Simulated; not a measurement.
# Fe4Sm2, LDA with spin-orbit coupling: a self-consistent calculation at fixed positions

Program: an electronic-structure code (development build), plane waves with its own PAW datasets. The cell is a known structure type with other elements put in, at an estimated volume. It was generated, and needn't be a real material.

## Input

Lengths are in Å, energies in eV and positions fractional. Keys for the starting density, mixing and convergence are left out.

```yaml
crystal:
  lattice:
    - [0.0, 3.705456, 3.705456]
    - [3.705456, 0.0, 3.705456]
    - [3.705456, 3.705456, 0.0]
  atoms:
    - { symbol: Fe, position: [0.625, 0.625, 0.625], spin: 4, spin_axis: [0.3777, 0.74029, -0.55615] }
    - { symbol: Fe, position: [0.125, 0.625, 0.625], spin: 4, spin_axis: [0.3777, 0.74029, -0.55615] }
    - { symbol: Fe, position: [0.625, 0.625, 0.125], spin: 4, spin_axis: [0.3777, 0.74029, -0.55615] }
    - { symbol: Fe, position: [0.625, 0.125, 0.625], spin: 4, spin_axis: [0.3777, 0.74029, -0.55615] }
    - { symbol: Sm, position: [0.0, 0.0, 0.0], spin: 5, spin_axis: [0.3777, 0.74029, -0.55615] }
    - { symbol: Sm, position: [0.25, 0.25, 0.25], spin: 5, spin_axis: [0.3777, 0.74029, -0.55615] }
kpoints:
  mp_grid: { grid: [4, 4, 4], shift: [0.0, 0.0, 0.0] }
magnetization:
  noncollinear: true
  spin_orbit: true
scf:
  occupations: { method: fermi_dirac }
hamiltonian:
  pseudopotentials: { kind: paw_fr }
  xc: lda
basis:
  ecutwfc: 420
```

## Result

- Free energy: -33793.4916 eV per cell, -5632.2486 eV per atom (its zero depends on the PAW datasets)
- Energy extrapolated to zero smearing: -33793.1763 eV per cell
- Valence electrons: 96
- k-points at the start of the run: 36
- Spin: spinor wavefunctions
- Total spin moment of the cell: about (2.1, -1.5, -2.1) μB

Electrons near each atom are the smooth valence density's integral over a sphere (radii in Å: Fe 1.40, Sm 1.40). The spheres may overlap, only waves up to 11 Å⁻¹ are summed, and the values aren't ionic charges. The spin moments are the program's own, under a smooth weight round each atom that overlaps its neighbours', so an atom can show some of a neighbour's spin and they needn't add up to the total.

| Atom | Electrons | Spin moment (x, y, z), μB |
|---|---|---|
| Fe 1 | 15.62 | -1.27, 0.90, 1.32 |
| Fe 2 | 15.62 | -1.27, 0.90, 1.32 |
| Fe 3 | 15.62 | -1.27, 0.90, 1.32 |
| Fe 4 | 15.62 | -1.27, 0.90, 1.33 |
| Sm 5 | 13.93 | 3.25, -2.30, -3.39 |
| Sm 6 | 13.93 | 3.25, -2.30, -3.39 |

Long-wave Fourier components of the smooth valence density, as its integral over the cell times exp(-iG·r), in electrons:

| h k l | d, Å | Re | Im |
|---|---|---|---|
| 0 1 0 | 4.279 | -7.51 | 7.51 |
| 1 0 0 | 4.279 | -7.51 | 7.51 |
| 1 1 1 | 4.279 | -7.51 | -7.51 |
| 0 0 1 | 4.279 | -7.51 | 7.51 |
| 1 1 2 | 2.620 | 15.1 | 0.00 |
| 1 2 1 | 2.620 | 15.1 | 0.00 |
| 1 -1 0 | 2.620 | 15.1 | 0.00 |
| 2 1 1 | 2.620 | 15.1 | 0.00 |
| 0 1 -1 | 2.620 | 15.1 | 0.00 |
| 1 0 -1 | 2.620 | 15.1 | 0.00 |
| 0 1 2 | 2.235 | 19.2 | 19.2 |
| 0 2 1 | 2.235 | 19.2 | 19.2 |
| 1 0 2 | 2.235 | 19.2 | 19.2 |
| 1 2 2 | 2.235 | 19.2 | -19.2 |

This state isn't known to be the ground state. An open f shell has many self-consistent states, and a run often ends in a higher one.
